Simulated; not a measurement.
# ErS2Rb, r2SCAN: a self-consistent calculation at fixed positions

Program: an electronic-structure code (development build), plane waves with its own PAW datasets. The cell is strained, with displaced atoms. It was generated, and needn't be a real material.

## Input

Lengths are in Å, energies in eV and positions fractional. Keys for the starting density, mixing and convergence are left out.

```yaml
crystal:
  lattice:
    - [4.046232, -0.00301, 0.003811]
    - [-2.025723, 3.523946, 0.008908]
    - [0.008932, -2.324718, 7.612678]
  atoms:
    - { symbol: Er, position: [0.435379, 0.933147, 0.536935], spin: 3.0 }
    - { symbol: S, position: [0.155307, 0.530065, 0.727018] }
    - { symbol: S, position: [0.833649, 0.51489, 0.306529] }
    - { symbol: Rb, position: [0.953152, 0.077913, 0.994089] }
kpoints:
  mp_grid: { grid: [5, 5, 3], shift: [0.0, 0.5, 0.0] }
magnetization:
  spin_polarized: true
scf:
  occupations: { method: fermi_dirac }
hamiltonian:
  pseudopotentials: { kind: paw }
  xc: r2scan
basis:
  ecutwfc: 500
```

## Result

- Free energy: -17196.2628 eV per cell, -4299.0657 eV per atom (its zero depends on the PAW datasets)
- Energy extrapolated to zero smearing: -17196.2621 eV per cell
- Valence electrons: 43
- k-points at the start of the run: 38
- Spin: collinear
- Total spin moment of the cell: about 3.0 μB

Electrons near each atom are the smooth valence density's integral over a sphere (radii in Å: Er 1.40, S 1.32, Rb 1.40). The spheres may overlap, only waves up to 11 Å⁻¹ are summed, and the values aren't ionic charges. The spin moments are the program's own, from other spheres that don't overlap.

| Atom | Electrons | Spin moment, μB |
|---|---|---|
| Er 1 | 19.85 | 2.94 |
| S 2 | 5.52 | 0.00 |
| S 3 | 5.35 | 0.01 |
| Rb 4 | 7.53 | 0.00 |

Long-wave Fourier components of the smooth valence density, as its integral over the cell times exp(-iG·r), in electrons:

| h k l | d, Å | Re | Im |
|---|---|---|---|
| 0 0 1 | 7.620 | -14.6 | 5.12 |
| 0 0 2 | 3.810 | 13.5 | -5.51 |
| 0 1 -1 | 3.478 | -6.08 | -12.0 |
| 1 -1 0 | 3.471 | -16.0 | 3.05 |
| 1 0 0 | 3.468 | -5.94 | -4.65 |
| 0 1 0 | 3.372 | 11.9 | 5.01 |
| 1 -1 1 | 3.355 | 14.0 | -0.58 |
| 1 0 -1 | 3.348 | 10.8 | 9.52 |
| 1 0 1 | 2.995 | 21.7 | 3.58 |
| 1 -1 -1 | 2.993 | 22.0 | 7.41 |
| 0 1 -2 | 2.990 | 17.1 | 9.11 |
| 0 1 1 | 2.799 | -9.13 | -4.54 |
| 1 -1 2 | 2.783 | -5.51 | 9.00 |
| 1 0 -2 | 2.776 | -5.34 | -9.67 |

This state isn't known to be the ground state. An open f shell has many self-consistent states, and a run often ends in a higher one.
